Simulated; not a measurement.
# P8K6, PBE: a self-consistent calculation at fixed positions

Program: an electronic-structure code (development build), plane waves with its own PAW datasets. The cell is a known structure type with other elements put in, then strained and with its atoms displaced. It was generated, and needn't be a real material.

## Input

Lengths are in Å, energies in eV and positions fractional. Keys for the starting density, mixing and convergence are left out.

```yaml
crystal:
  lattice:
    - [-7.148377, -0.012542, 2.971659]
    - [-0.016526, 0.010186, 5.903412]
    - [0.013392, 8.758611, 2.966808]
  atoms:
    - { symbol: P, position: [0.325695, 0.446136, 0.856654] }
    - { symbol: P, position: [0.672703, 0.598924, 0.163038] }
    - { symbol: P, position: [0.200077, 0.010927, 0.376288] }
    - { symbol: P, position: [0.792445, 0.548823, 0.642879] }
    - { symbol: P, position: [0.83827, 0.837298, 0.998772] }
    - { symbol: P, position: [0.123565, 0.697469, 0.990871] }
    - { symbol: P, position: [0.665244, 0.896416, 0.493901] }
    - { symbol: P, position: [0.365994, 0.051673, 0.509605] }
    - { symbol: K, position: [0.49369, 0.185393, 0.172128] }
    - { symbol: K, position: [0.48383, 0.85614, 0.84122] }
    - { symbol: K, position: [0.97619, 0.914538, 0.692105] }
    - { symbol: K, position: [0.991292, 0.601092, 0.338703] }
    - { symbol: K, position: [0.985067, 0.252144, 0.011248] }
    - { symbol: K, position: [0.481059, 0.490616, 0.513098] }
kpoints:
  mp_grid: { grid: [3, 4, 2], shift: [0.5, 0.0, 0.0] }
magnetization:
  spin_polarized: false
scf:
  occupations: { method: fermi_dirac }
  lower_state_search: "off"
hamiltonian:
  pseudopotentials: { kind: paw }
  xc: pbe
basis:
  ecutwfc: 420
```

## Result

- Free energy: -15272.9874 eV per cell, -1090.9277 eV per atom (its zero depends on the PAW datasets)
- Energy extrapolated to zero smearing: -15272.7911 eV per cell
- Valence electrons: 94
- k-points at the start of the run: 14
- Spin: not polarised

Electrons near each atom are the smooth valence density's integral over a sphere (radii in Å: P 1.39, K 1.40). The spheres may overlap, only waves up to 11 Å⁻¹ are summed, and the values aren't ionic charges.

| Atom | Electrons |
|---|---|
| P 1 | 4.36 |
| P 2 | 4.30 |
| P 3 | 4.62 |
| P 4 | 4.64 |
| P 5 | 4.75 |
| P 6 | 4.81 |
| P 7 | 4.93 |
| P 8 | 4.93 |
| K 9 | 7.92 |
| K 10 | 7.92 |
| K 11 | 7.95 |
| K 12 | 7.92 |
| K 13 | 7.91 |
| K 14 | 7.93 |

Long-wave Fourier components of the smooth valence density, as its integral over the cell times exp(-iG·r), in electrons:

| h k l | d, Å | Re | Im |
|---|---|---|---|
| 0 0 1 | 8.753 | 0.28 | 0.88 |
| 1 0 0 | 7.140 | -1.27 | 1.46 |
| 1 0 -1 | 5.546 | 5.71 | 0.44 |
| 1 0 1 | 5.519 | 6.60 | 0.49 |
| 1 1 1 | 5.220 | 1.36 | 8.44 |
| 1 1 0 | 5.216 | -7.36 | 2.31 |
| 0 1 1 | 5.207 | -7.21 | 0.79 |
| 0 1 0 | 5.192 | 1.02 | 8.70 |
| 0 0 2 | 4.377 | 8.41 | 0.68 |
| 1 1 2 | 3.992 | 6.46 | -11.1 |
| 0 1 2 | 3.991 | -11.5 | -5.08 |
| 1 1 -1 | 3.987 | -5.24 | -9.44 |
| 0 1 -1 | 3.971 | 10.7 | -10.3 |
| 1 0 -2 | 3.740 | -10.0 | -2.49 |

This state isn't known to be the ground state.
